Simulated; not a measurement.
# Ag4Zn4S2TlCo2, PBE: a self-consistent calculation at fixed positions

Program: an electronic-structure code (development build), plane waves with its own PAW datasets. The cell is a stack of two films. It was generated, and needn't be a real material.

## Input

Lengths are in Å, energies in eV and positions fractional. Keys for the starting density, mixing and convergence are left out.

```yaml
crystal:
  lattice:
    - [4.079617, -0.004028, -0.000115]
    - [-0.003386, 3.437108, 0.000383]
    - [-0.00045, 0.001781, 16.051496]
  atoms:
    - { symbol: Ag, position: [0.74625, 0.010054, 0.067695] }
    - { symbol: Ag, position: [0.253706, 0.001876, 0.208956] }
    - { symbol: Ag, position: [0.741838, 0.008054, 0.346762] }
    - { symbol: Ag, position: [0.232598, 0.999035, 0.485492] }
    - { symbol: Zn, position: [0.235438, 0.502019, 0.069999] }
    - { symbol: Zn, position: [0.742701, 0.499275, 0.204942] }
    - { symbol: Zn, position: [0.238733, 0.503038, 0.342554] }
    - { symbol: Zn, position: [0.740403, 0.497154, 0.485192] }
    - { symbol: S, position: [0.357186, 0.769197, 0.859101] }
    - { symbol: S, position: [0.357511, 0.75766, 0.616636] }
    - { symbol: Tl, position: [0.845816, 0.278282, 0.73766] }
    - { symbol: Co, position: [0.85448, 0.771156, 0.937609] }
    - { symbol: Co, position: [0.337812, 0.281138, 0.938137] }
kpoints:
  mp_grid: { grid: [5, 5, 2], shift: [0.5, 0.0, 0.5] }
magnetization:
  spin_polarized: false
scf:
  occupations: { method: fermi_dirac }
  lower_state_search: "off"
hamiltonian:
  pseudopotentials: { kind: paw }
  xc: pbe
basis:
  ecutwfc: 420
```

## Result

- Free energy: -67137.8915 eV per cell, -5164.4532 eV per atom (its zero depends on the PAW datasets)
- Energy extrapolated to zero smearing: -67137.7686 eV per cell
- Valence electrons: 183
- k-points at the start of the run: 25
- Spin: not polarised

Electrons near each atom are the smooth valence density's integral over a sphere (radii in Å: Ag 1.40, Zn 1.40, S 1.32, Tl 1.40, Co 1.39). The spheres may overlap, only waves up to 11 Å⁻¹ are summed, and the values aren't ionic charges.

| Atom | Electrons |
|---|---|
| Ag 1 | 18.28 |
| Ag 2 | 18.20 |
| Ag 3 | 18.18 |
| Ag 4 | 18.25 |
| Zn 5 | 11.37 |
| Zn 6 | 11.26 |
| Zn 7 | 11.27 |
| Zn 8 | 11.13 |
| S 9 | 5.57 |
| S 10 | 5.19 |
| Tl 11 | 11.16 |
| Co 12 | 16.65 |
| Co 13 | 17.05 |

Long-wave Fourier components of the smooth valence density, as its integral over the cell times exp(-iG·r), in electrons:

| h k l | d, Å | Re | Im |
|---|---|---|---|
| 0 0 1 | 16.052 | 17.7 | -36.3 |
| 0 0 2 | 8.026 | 22.8 | 16.3 |
| 0 0 3 | 5.351 | 1.43 | 3.57 |
| 1 0 0 | 4.080 | 2.24 | 0.66 |
| 0 0 4 | 4.013 | 14.4 | 18.3 |
| 1 0 -1 | 3.954 | 2.41 | 2.15 |
| 1 0 1 | 3.954 | -1.75 | 7.31 |
| 1 0 -2 | 3.637 | -0.65 | -5.45 |
| 1 0 2 | 3.637 | -2.63 | -4.78 |
| 0 1 0 | 3.437 | 17.3 | -2.90 |
| 0 1 1 | 3.361 | -0.72 | -11.9 |
| 0 1 -1 | 3.361 | -4.98 | 11.6 |
| 1 0 -3 | 3.244 | -16.7 | 21.2 |
| 1 0 3 | 3.244 | 19.8 | 8.08 |

This state isn't known to be the ground state.
